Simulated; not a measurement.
# Sr4Pd4In2, a composed functional: a self-consistent calculation at fixed positions

Program: an electronic-structure code (development build), plane waves with its own PAW datasets. The cell is a slab in vacuum. It was generated, and needn't be a real material.

## Input

Lengths are in Å, energies in eV and positions fractional. Keys for the starting density, mixing and convergence are left out.

```yaml
crystal:
  lattice:
    - [8.316977, 0.0, 0.0]
    - [-0.005001, 6.04351, 0.0]
    - [0.0, 0.0, 13.660531]
  atoms:
    - { symbol: Sr, position: [0.706766, 0.427908, 0.080465] }
    - { symbol: Sr, position: [0.962416, 0.369589, 0.30398] }
    - { symbol: Sr, position: [0.497361, 0.136736, 0.296707] }
    - { symbol: Sr, position: [0.181023, 0.1234, 0.087311] }
    - { symbol: Pd, position: [0.115035, 0.906844, 0.292233] }
    - { symbol: Pd, position: [0.544506, 0.863813, 0.073848] }
    - { symbol: Pd, position: [0.051799, 0.607431, 0.083719] }
    - { symbol: Pd, position: [0.629528, 0.614187, 0.317356] }
    - { symbol: In, position: [0.776727, 0.874505, 0.186622] }
    - { symbol: In, position: [0.331832, 0.611248, 0.194339] }
kpoints:
  mp_grid: { grid: [2, 3, 1], shift: [0.5, 0.0, 0.0] }
magnetization:
  spin_polarized: false
scf:
  occupations: { method: fermi_dirac }
  lower_state_search: "off"
hamiltonian:
  pseudopotentials: { kind: paw }
  xc: { exchange: { slater: 0.54, rpw86: 0.46 }, correlation: pbe }
basis:
  ecutwfc: 420
```

## Result

- Free energy: -52549.5578 eV per cell, -5254.9558 eV per atom (its zero depends on the PAW datasets)
- Energy extrapolated to zero smearing: -52549.4734 eV per cell
- Valence electrons: 138
- k-points at the start of the run: 3
- Spin: not polarised

Electrons near each atom are the smooth valence density's integral over a sphere (radii in Å: Sr 1.40, Pd 1.40, In 1.40). The spheres may overlap, only waves up to 11 Å⁻¹ are summed, and the values aren't ionic charges.

| Atom | Electrons |
|---|---|
| Sr 1 | 8.03 |
| Sr 2 | 7.99 |
| Sr 3 | 8.00 |
| Sr 4 | 7.99 |
| Pd 5 | 17.10 |
| Pd 6 | 17.24 |
| Pd 7 | 17.14 |
| Pd 8 | 17.16 |
| In 9 | 11.58 |
| In 10 | 11.44 |

Long-wave Fourier components of the smooth valence density, as its integral over the cell times exp(-iG·r), in electrons:

| h k l | d, Å | Re | Im |
|---|---|---|---|
| 0 0 1 | 13.661 | 38.9 | -101 |
| 1 0 0 | 8.317 | -1.93 | 4.10 |
| 1 0 1 | 7.104 | 2.81 | -0.86 |
| 1 0 -1 | 7.104 | -2.19 | -2.39 |
| 0 0 2 | 6.830 | -29.4 | -27.3 |
| 0 1 0 | 6.043 | -3.10 | 36.7 |
| 0 1 1 | 5.527 | 25.9 | 15.2 |
| 0 1 -1 | 5.527 | -27.8 | 13.1 |
| 1 0 2 | 5.278 | -4.47 | -0.79 |
| 1 0 -2 | 5.278 | 2.54 | 2.19 |
| 1 -1 0 | 4.891 | -0.01 | -2.27 |
| 1 1 0 | 4.887 | -7.40 | -13.3 |
| 1 -1 1 | 4.605 | -18.2 | 3.64 |
| 1 -1 -1 | 4.605 | -12.0 | 16.9 |

This state isn't known to be the ground state.
